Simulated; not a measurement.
# Dy2Ru2As2O2, r2SCAN: a self-consistent calculation at fixed positions

Program: an electronic-structure code (development build), plane waves with its own PAW datasets. The cell matches entry 4329932 of the Crystallography Open Database, at 0.975 times its volume per atom.

## Input

Lengths are in Å, energies in eV and positions fractional. Keys for the starting density, mixing and convergence are left out.

```yaml
crystal:
  lattice:
    - [3.987025, 0.0, 0.0]
    - [0.0, 3.974707, 0.0]
    - [0.0, 0.0, 7.938516]
  atoms:
    - { symbol: Dy, position: [0.25, 0.25, 0.13183], spin: 5.0 }
    - { symbol: Dy, position: [0.75, 0.75, 0.86817], spin: -5.0 }
    - { symbol: Ru, position: [0.75, 0.25, 0.5007], spin: 2.0 }
    - { symbol: Ru, position: [0.25, 0.75, 0.4993], spin: -2.0 }
    - { symbol: As, position: [0.25, 0.25, 0.6682] }
    - { symbol: As, position: [0.75, 0.75, 0.3318] }
    - { symbol: O, position: [0.75, 0.25, 0.991] }
    - { symbol: O, position: [0.25, 0.75, 0.009] }
kpoints:
  mp_grid: { grid: [5, 5, 3], shift: [0.0, 0.0, 0.0] }
magnetization:
  spin_polarized: true
scf:
  occupations: { method: fermi_dirac }
hamiltonian:
  pseudopotentials: { kind: paw }
  xc: r2scan
basis:
  ecutwfc: 500
```

## Result

- Free energy: -43894.9460 eV per cell, -5486.8683 eV per atom (its zero depends on the PAW datasets)
- Energy extrapolated to zero smearing: -43894.8872 eV per cell
- Valence electrons: 114
- k-points at the start of the run: 38 (the crystal's symmetry wasn't imposed)
- Spin: collinear
- Total spin moment of the cell: about 0.0 μB

Electrons near each atom are the smooth valence density's integral over a sphere (radii in Å: Dy 1.40, Ru 1.40, As 1.40, O 0.95). The spheres may overlap, only waves up to 11 Å⁻¹ are summed, and the values aren't ionic charges. The spin moments are the program's own, from other spheres that don't overlap.

| Atom | Electrons | Spin moment, μB |
|---|---|---|
| Dy 1 | 17.87 | 4.84 |
| Dy 2 | 17.87 | -4.84 |
| Ru 3 | 15.53 | 0.00 |
| Ru 4 | 15.53 | 0.00 |
| As 5 | 14.66 | 0.00 |
| As 6 | 14.66 | 0.00 |
| O 7 | 5.79 | -0.01 |
| O 8 | 5.79 | 0.01 |

Long-wave Fourier components of the smooth valence density, as its integral over the cell times exp(-iG·r), in electrons:

| h k l | d, Å | Re | Im |
|---|---|---|---|
| 0 0 1 | 7.939 | -7.03 | 0.00 |
| 0 0 2 | 3.969 | 19.4 | 0.00 |
| 1 0 1 | 3.563 | -1.85 | 0.00 |
| 1 0 -1 | 3.563 | 1.85 | 0.00 |
| 0 1 1 | 3.554 | -0.50 | 0.00 |
| 0 1 -1 | 3.554 | 0.50 | 0.00 |
| 1 1 0 | 2.815 | -16.2 | 0.00 |
| 1 -1 0 | 2.815 | 16.2 | 0.00 |
| 1 0 2 | 2.813 | -41.1 | 0.00 |
| 1 0 -2 | 2.813 | 41.1 | 0.00 |
| 0 1 2 | 2.809 | -39.4 | 0.00 |
| 0 1 -2 | 2.809 | 39.4 | 0.00 |
| 1 1 1 | 2.653 | -15.1 | 0.00 |
| 1 1 -1 | 2.653 | -15.1 | 0.00 |

This state isn't known to be the ground state. An open f shell has many self-consistent states, and a run often ends in a higher one.
